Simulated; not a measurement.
# NdS2Rb, PBE +U with spin-orbit coupling: a self-consistent calculation at fixed positions

Program: an electronic-structure code (development build), plane waves with its own PAW datasets. The cell matches entry 4030793 of the Crystallography Open Database, at 0.990 times its volume per atom.

## Input

Lengths are in Å, energies in eV and positions fractional. Keys for the starting density, mixing and convergence are left out.

```yaml
crystal:
  lattice:
    - [2.089811, 3.619659, 0.0]
    - [-2.089811, 3.619659, 0.0]
    - [-2.089811, 1.20655, 7.60517]
  atoms:
    - { symbol: Nd, position: [0.5, 0.0, 0.5], spin: 3, spin_axis: [-0.26192, 0.15122, 0.95317] }
    - { symbol: S, position: [0.2327, 0.5346, 0.6981] }
    - { symbol: S, position: [0.7673, 0.4654, 0.3019] }
    - { symbol: Rb, position: [0.0, 0.0, 0.0] }
kpoints:
  mp_grid: { grid: [5, 5, 3], shift: [0.0, 0.0, 0.0] }
magnetization:
  noncollinear: true
  spin_orbit: true
scf:
  occupations: { method: fermi_dirac }
hamiltonian:
  pseudopotentials: { kind: paw_fr }
  xc: pbe
  hubbard:
    projectors: all-electron-ortho-atomic
    sites: [{ species: Nd, l: f, u_eff: 4.05 }]
basis:
  ecutwfc: 420
```

## Result

- Free energy: -12416.9985 eV per cell, -3104.2496 eV per atom (its zero depends on the PAW datasets)
- Energy extrapolated to zero smearing: -12416.9985 eV per cell
- Valence electrons: 35
- k-points at the start of the run: 38
- Spin: spinor wavefunctions
- Total spin moment of the cell: about (-2.3, 1.6, 0.6) μB

Electrons near each atom are the smooth valence density's integral over a sphere (radii in Å: Nd 1.40, S 1.32, Rb 1.40). The spheres may overlap, only waves up to 11 Å⁻¹ are summed, and the values aren't ionic charges. The spin moments are the program's own, under a smooth weight round each atom that overlaps its neighbours', so an atom can show some of a neighbour's spin and they needn't add up to the total.

| Atom | Electrons | Spin moment (x, y, z), μB |
|---|---|---|
| Nd 1 | 11.41 | -2.16, 1.53, 0.55 |
| S 2 | 5.38 | 0.02, -0.01, 0.00 |
| S 3 | 5.38 | 0.02, -0.01, 0.00 |
| Rb 4 | 7.48 | 0.00, 0.00, 0.00 |

Eigenvalues of the Hubbard occupation matrices (spin and orbital together):

- Nd 1 4f: 0.00 0.00 0.00 0.00 0.01 0.01 0.01 0.02 0.02 0.02 0.04 1.00 1.00 1.00

Long-wave Fourier components of the smooth valence density, as its integral over the cell times exp(-iG·r), in electrons:

| h k l | d, Å | Re | Im |
|---|---|---|---|
| 0 0 1 | 7.605 | -7.82 | 0.00 |
| 0 0 2 | 3.803 | 7.69 | 0.00 |
| 1 1 0 | 3.575 | -1.97 | 0.00 |
| 0 1 1 | 3.575 | -1.97 | 0.00 |
| 1 0 0 | 3.575 | -1.97 | 0.00 |
| 0 1 0 | 3.450 | 5.97 | 0.00 |
| 1 0 -1 | 3.450 | 5.97 | 0.00 |
| 1 1 1 | 3.450 | 5.97 | 0.00 |
| 1 1 -1 | 3.056 | 16.0 | 0.00 |
| 0 1 2 | 3.056 | 16.0 | 0.00 |
| 1 0 1 | 3.056 | 16.0 | 0.00 |
| 0 1 -1 | 2.836 | 0.31 | 0.00 |
| 1 0 -2 | 2.836 | 0.31 | 0.00 |
| 1 1 2 | 2.836 | 0.31 | 0.00 |

This state isn't known to be the ground state. An open f shell has many self-consistent states, and a run often ends in a higher one.
